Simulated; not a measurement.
# Bi4La2Ni2, r2SCAN: a self-consistent calculation at fixed positions

Program: an electronic-structure code (development build), plane waves with its own PAW datasets. The cell is a known structure type with other elements put in, then strained and with its atoms displaced. It was generated, and needn't be a real material.

## Input

Lengths are in Å, energies in eV and positions fractional. Keys for the starting density, mixing and convergence are left out.

```yaml
crystal:
  lattice:
    - [4.378822, 0.001758, -0.006517]
    - [0.001758, 4.388013, 0.00964]
    - [-0.014006, 0.020718, 9.391074]
  atoms:
    - { symbol: Bi, position: [0.207992, 0.269916, 0.809063] }
    - { symbol: Bi, position: [0.759532, 0.766062, 0.1865] }
    - { symbol: La, position: [0.766831, 0.732209, 0.754749] }
    - { symbol: La, position: [0.25984, 0.237886, 0.236713] }
    - { symbol: Bi, position: [0.784743, 0.234209, 0.497522] }
    - { symbol: Bi, position: [0.261862, 0.758444, 0.505338] }
    - { symbol: Ni, position: [0.757838, 0.269709, 0.004767] }
    - { symbol: Ni, position: [0.270824, 0.762306, 0.008161] }
kpoints:
  mp_grid: { grid: [4, 4, 2], shift: [0.5, 0.5, 0.5] }
magnetization:
  spin_polarized: false
scf:
  occupations: { method: fermi_dirac, width: 0.0135 }
  lower_state_search: "off"
hamiltonian:
  pseudopotentials: { kind: paw }
  xc: r2scan
basis:
  ecutwfc: 500
```

## Result

- Free energy: -73866.1230 eV per cell, -9233.2654 eV per atom (its zero depends on the PAW datasets)
- Energy extrapolated to zero smearing: -73866.1190 eV per cell
- Valence electrons: 118
- k-points at the start of the run: 16
- Spin: not polarised

Electrons near each atom are the smooth valence density's integral over a sphere (radii in Å: Bi 1.40, La 1.40, Ni 1.38). The spheres may overlap, only waves up to 11 Å⁻¹ are summed, and the values aren't ionic charges.

| Atom | Electrons |
|---|---|
| Bi 1 | 13.08 |
| Bi 2 | 13.06 |
| La 3 | 8.41 |
| La 4 | 8.39 |
| Bi 5 | 13.06 |
| Bi 6 | 13.06 |
| Ni 7 | 17.51 |
| Ni 8 | 17.49 |

Long-wave Fourier components of the smooth valence density, as its integral over the cell times exp(-iG·r), in electrons:

| h k l | d, Å | Re | Im |
|---|---|---|---|
| 0 0 1 | 9.391 | 18.6 | -0.99 |
| 0 0 2 | 4.696 | 24.2 | -4.21 |
| 0 1 0 | 4.388 | 0.42 | 0.12 |
| 1 0 0 | 4.379 | 4.05 | 0.22 |
| 0 1 1 | 3.982 | 4.46 | -3.30 |
| 1 0 -1 | 3.973 | -8.35 | -2.54 |
| 0 1 -1 | 3.969 | -9.06 | 3.22 |
| 1 0 1 | 3.964 | 5.38 | 3.30 |
| 0 1 2 | 3.213 | 13.2 | -1.15 |
| 1 0 -2 | 3.207 | -11.3 | -1.40 |
| 0 1 -2 | 3.199 | -11.2 | 1.74 |
| 1 0 2 | 3.198 | 7.03 | 1.56 |
| 0 0 3 | 3.130 | -5.39 | -3.73 |
| 1 1 0 | 3.101 | 19.0 | -7.22 |

This state isn't known to be the ground state.
